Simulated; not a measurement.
# O8TaRb3, LDA: a self-consistent calculation at fixed positions

Program: an electronic-structure code (development build), plane waves with its own PAW datasets. The cell matches entry 1539332 of the Crystallography Open Database, at 1.046 times its volume per atom.

## Input

Lengths are in Å, energies in eV and positions fractional. Keys for the starting density, mixing and convergence are left out.

```yaml
crystal:
  lattice:
    - [-3.583264, 3.583264, 4.095884]
    - [3.583264, -3.583264, 4.095884]
    - [3.583264, 3.583264, -4.095884]
  atoms:
    - { symbol: O, position: [0.339, 0.339, 0.272] }
    - { symbol: O, position: [0.661, 0.933, 0.0] }
    - { symbol: O, position: [0.067, 0.067, 0.728] }
    - { symbol: O, position: [0.933, 0.661, 0.0] }
    - { symbol: Ta, position: [0.0, 0.0, 0.0] }
    - { symbol: Rb, position: [0.5, 0.5, 0.0] }
    - { symbol: O, position: [0.272, 0.272, 0.428] }
    - { symbol: O, position: [0.728, 0.156, 0.0] }
    - { symbol: O, position: [0.844, 0.844, 0.572] }
    - { symbol: O, position: [0.156, 0.728, 0.0] }
    - { symbol: Rb, position: [0.75, 0.25, 0.5] }
    - { symbol: Rb, position: [0.25, 0.75, 0.5] }
kpoints:
  mp_grid: { grid: [4, 4, 4], shift: [0.0, 0.0, 0.0] }
magnetization:
  spin_polarized: false
scf:
  occupations: { method: fermi_dirac }
  lower_state_search: "off"
hamiltonian:
  pseudopotentials: { kind: paw }
  xc: lda
basis:
  ecutwfc: 420
```

## Result

- Free energy: -23631.8753 eV per cell, -1969.3229 eV per atom (its zero depends on the PAW datasets)
- Energy extrapolated to zero smearing: -23631.8752 eV per cell
- Valence electrons: 88
- k-points at the start of the run: 13
- Spin: not polarised

Electrons near each atom are the smooth valence density's integral over a sphere (radii in Å: O 0.95, Ta 1.40, Rb 1.40). The spheres may overlap, only waves up to 11 Å⁻¹ are summed, and the values aren't ionic charges.

| Atom | Electrons |
|---|---|
| O 1 | 5.70 |
| O 2 | 5.70 |
| O 3 | 5.70 |
| O 4 | 5.70 |
| Ta 5 | 11.13 |
| Rb 6 | 7.46 |
| O 7 | 5.66 |
| O 8 | 5.66 |
| O 9 | 5.66 |
| O 10 | 5.66 |
| Rb 11 | 7.47 |
| Rb 12 | 7.47 |

Long-wave Fourier components of the smooth valence density, as its integral over the cell times exp(-iG·r), in electrons:

| h k l | d, Å | Re | Im |
|---|---|---|---|
| 0 1 0 | 5.394 | 11.9 | 0.00 |
| 0 1 -1 | 5.394 | 11.9 | 0.00 |
| 1 0 0 | 5.394 | 11.9 | 0.00 |
| 1 0 -1 | 5.394 | 11.9 | 0.00 |
| 0 0 1 | 5.067 | 13.5 | 0.00 |
| 1 -1 0 | 5.067 | 13.5 | 0.00 |
| 1 1 -1 | 4.096 | 0.95 | 0.00 |
| 1 -1 1 | 3.583 | 2.92 | 0.00 |
| 1 -1 -1 | 3.583 | 2.92 | 0.00 |
| 0 2 -1 | 3.186 | 14.4 | -17.0 |
| 1 1 0 | 3.186 | 14.4 | 17.0 |
| 1 1 -2 | 3.186 | 14.4 | 17.0 |
| 2 0 -1 | 3.186 | 14.4 | -17.0 |
| 2 -1 0 | 2.985 | -1.42 | -14.9 |

This state isn't known to be the ground state.
